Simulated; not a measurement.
# PdAl2, a composed functional: a self-consistent calculation at fixed positions

Program: an electronic-structure code (development build), plane waves with its own PAW datasets. The cell is a known structure type with other elements put in, at an estimated volume. It was generated, and needn't be a real material.

## Input

Lengths are in Å, energies in eV and positions fractional. Keys for the starting density, mixing and convergence are left out.

```yaml
crystal:
  lattice:
    - [0.0, 2.917722, 2.917722]
    - [2.917722, 0.0, 2.917722]
    - [2.917722, 2.917722, 0.0]
  atoms:
    - { symbol: Pd, position: [0.0, 0.0, 0.0] }
    - { symbol: Al, position: [0.25, 0.25, 0.25] }
    - { symbol: Al, position: [0.75, 0.75, 0.75] }
kpoints:
  mp_grid: { grid: [5, 5, 5], shift: [0.0, 0.0, 0.0] }
magnetization:
  spin_polarized: false
scf:
  occupations: { method: fermi_dirac, width: 0.0159 }
  lower_state_search: "off"
hamiltonian:
  pseudopotentials: { kind: paw }
  xc: { exchange: { rpbe: 0.34, pbe: 0.66 }, correlation: lyp }
basis:
  ecutwfc: 420
```

## Result

- Free energy: -8052.5494 eV per cell, -2684.1831 eV per atom (its zero depends on the PAW datasets)
- Energy extrapolated to zero smearing: -8052.5458 eV per cell
- Valence electrons: 24
- k-points at the start of the run: 10
- Spin: not polarised

Electrons near each atom are the smooth valence density's integral over a sphere (radii in Å: Pd 1.40, Al 1.40). The spheres may overlap, only waves up to 11 Å⁻¹ are summed, and the values aren't ionic charges.

| Atom | Electrons |
|---|---|
| Pd 1 | 17.76 |
| Al 2 | 2.30 |
| Al 3 | 2.30 |

Long-wave Fourier components of the smooth valence density, as its integral over the cell times exp(-iG·r), in electrons:

| h k l | d, Å | Re | Im |
|---|---|---|---|
| 0 1 0 | 3.369 | 12.7 | 0.00 |
| 1 0 0 | 3.369 | 12.7 | 0.00 |
| 1 1 1 | 3.369 | 12.7 | 0.00 |
| 0 0 1 | 3.369 | 12.7 | 0.00 |
| 0 1 1 | 2.918 | 10.5 | 0.00 |
| 1 0 1 | 2.918 | 10.5 | 0.00 |
| 1 1 0 | 2.918 | 10.5 | 0.00 |
| 1 1 2 | 2.063 | 7.46 | 0.00 |
| 1 2 1 | 2.063 | 7.46 | 0.00 |
| 1 -1 0 | 2.063 | 7.46 | 0.00 |
| 2 1 1 | 2.063 | 7.46 | 0.00 |
| 0 1 -1 | 2.063 | 7.46 | 0.00 |
| 1 0 -1 | 2.063 | 7.46 | 0.00 |
| 0 1 2 | 1.760 | 5.84 | 0.00 |

This state isn't known to be the ground state.
